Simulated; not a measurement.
# Ni2Ca, PBEsol: a self-consistent calculation at fixed positions

Program: an electronic-structure code (development build), plane waves with its own PAW datasets. The cell is a known structure type with other elements put in, at an estimated volume. It was generated, and needn't be a real material.

## Input

Lengths are in Å, energies in eV and positions fractional. Keys for the starting density, mixing and convergence are left out.

```yaml
crystal:
  lattice:
    - [0.0, 3.989786, 0.0]
    - [3.989786, 0.0, 0.0]
    - [1.994893, 1.994893, -4.644969]
  atoms:
    - { symbol: Ni, position: [0.75, 0.25, 0.5] }
    - { symbol: Ni, position: [0.25, 0.75, 0.5] }
    - { symbol: Ca, position: [0.0, 0.0, 0.0] }
kpoints:
  mp_grid: { grid: [5, 5, 4], shift: [0.0, 0.0, 0.0] }
magnetization:
  spin_polarized: false
scf:
  occupations: { method: gaussian, width: 0.0102 }
  lower_state_search: "off"
hamiltonian:
  pseudopotentials: { kind: paw }
  xc: pbesol
basis:
  ecutwfc: 420
```

## Result

- Free energy: -13401.4423 eV per cell, -4467.1474 eV per atom (its zero depends on the PAW datasets)
- Energy extrapolated to zero smearing: -13401.4419 eV per cell
- Valence electrons: 46
- k-points at the start of the run: 33
- Spin: not polarised

Electrons near each atom are the smooth valence density's integral over a sphere (radii in Å: Ni 1.38, Ca 1.40). The spheres may overlap, only waves up to 11 Å⁻¹ are summed, and the values aren't ionic charges.

| Atom | Electrons |
|---|---|
| Ni 1 | 17.13 |
| Ni 2 | 17.13 |
| Ca 3 | 8.42 |

Long-wave Fourier components of the smooth valence density, as its integral over the cell times exp(-iG·r), in electrons:

| h k l | d, Å | Re | Im |
|---|---|---|---|
| 0 0 1 | 4.645 | -24.4 | 0.00 |
| 0 1 0 | 3.666 | 6.45 | 0.00 |
| 0 1 1 | 3.666 | 6.45 | 0.00 |
| 1 0 0 | 3.666 | 6.45 | 0.00 |
| 1 0 1 | 3.666 | 6.45 | 0.00 |
| 1 1 1 | 2.821 | -20.9 | 0.00 |
| 1 -1 0 | 2.821 | -20.9 | 0.00 |
| 0 1 2 | 2.446 | 4.60 | 0.00 |
| 0 1 -1 | 2.446 | 4.60 | 0.00 |
| 1 0 2 | 2.446 | 4.60 | 0.00 |
| 1 0 -1 | 2.446 | 4.60 | 0.00 |
| 1 1 0 | 2.411 | 28.6 | 0.00 |
| 1 1 2 | 2.411 | 28.6 | 0.00 |
| 1 -1 1 | 2.411 | 28.6 | 0.00 |

This state isn't known to be the ground state.
